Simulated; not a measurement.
# O6KBrAs4, PBE: a self-consistent calculation at fixed positions

Program: an electronic-structure code (development build), plane waves with its own PAW datasets. The cell is a known structure type with other elements put in, then strained and with its atoms displaced. It was generated, and needn't be a real material.

## Input

Lengths are in Å, energies in eV and positions fractional. Keys for the starting density, mixing and convergence are left out.

```yaml
crystal:
  lattice:
    - [5.29647, 0.044786, -0.001484]
    - [-2.60945, 4.58134, 0.011611]
    - [-0.00251, 0.02122, 9.062535]
  atoms:
    - { symbol: O, position: [0.49372, 0.013974, 0.323217] }
    - { symbol: O, position: [0.524344, 0.513476, 0.333676] }
    - { symbol: O, position: [0.045327, 0.464345, 0.297323] }
    - { symbol: O, position: [0.983347, 0.519215, 0.695428] }
    - { symbol: O, position: [0.491692, 0.490527, 0.695833] }
    - { symbol: O, position: [0.524072, 0.997921, 0.679441] }
    - { symbol: K, position: [0.966763, 0.978081, 0.522545] }
    - { symbol: Br, position: [0.002548, 0.007015, 0.986508] }
    - { symbol: As, position: [0.37005, 0.718947, 0.170693] }
    - { symbol: As, position: [0.642655, 0.36214, 0.198123] }
    - { symbol: As, position: [0.315645, 0.671469, 0.794509] }
    - { symbol: As, position: [0.674902, 0.37229, 0.802191] }
kpoints:
  mp_grid: { grid: [4, 4, 2], shift: [0.0, 0.0, 0.0] }
magnetization:
  spin_polarized: false
scf:
  occupations: { method: fermi_dirac }
  lower_state_search: "off"
hamiltonian:
  pseudopotentials: { kind: paw }
  xc: pbe
basis:
  ecutwfc: 420
```

## Result

- Free energy: -27148.1726 eV per cell, -2262.3477 eV per atom (its zero depends on the PAW datasets)
- Energy extrapolated to zero smearing: -27148.1726 eV per cell
- Valence electrons: 112
- k-points at the start of the run: 20
- Spin: not polarised

Electrons near each atom are the smooth valence density's integral over a sphere (radii in Å: O 0.95, K 1.40, Br 1.40, As 1.40). The spheres may overlap, only waves up to 11 Å⁻¹ are summed, and the values aren't ionic charges.

| Atom | Electrons |
|---|---|
| O 1 | 5.57 |
| O 2 | 5.63 |
| O 3 | 5.52 |
| O 4 | 5.86 |
| O 5 | 5.84 |
| O 6 | 5.64 |
| K 7 | 7.80 |
| Br 8 | 6.02 |
| As 9 | 14.00 |
| As 10 | 14.53 |
| As 11 | 14.91 |
| As 12 | 15.26 |

Long-wave Fourier components of the smooth valence density, as its integral over the cell times exp(-iG·r), in electrons:

| h k l | d, Å | Re | Im |
|---|---|---|---|
| 0 0 1 | 9.062 | 4.18 | 3.17 |
| 1 0 0 | 4.624 | -25.7 | 1.87 |
| 0 1 0 | 4.603 | -23.3 | 4.47 |
| 1 -1 0 | 4.557 | -19.0 | -2.15 |
| 0 0 2 | 4.531 | -46.3 | -3.59 |
| 1 0 1 | 4.122 | -5.78 | 2.84 |
| 1 0 -1 | 4.116 | -4.92 | -7.60 |
| 0 1 1 | 4.112 | -8.46 | -0.99 |
| 0 1 -1 | 4.096 | -4.60 | 4.65 |
| 1 -1 -1 | 4.076 | -6.78 | 0.47 |
| 1 -1 1 | 4.067 | -4.96 | -1.94 |
| 1 0 2 | 3.240 | 28.0 | 1.88 |
| 0 1 2 | 3.237 | 36.3 | -2.67 |
| 1 0 -2 | 3.234 | 29.2 | -2.64 |

This state isn't known to be the ground state.
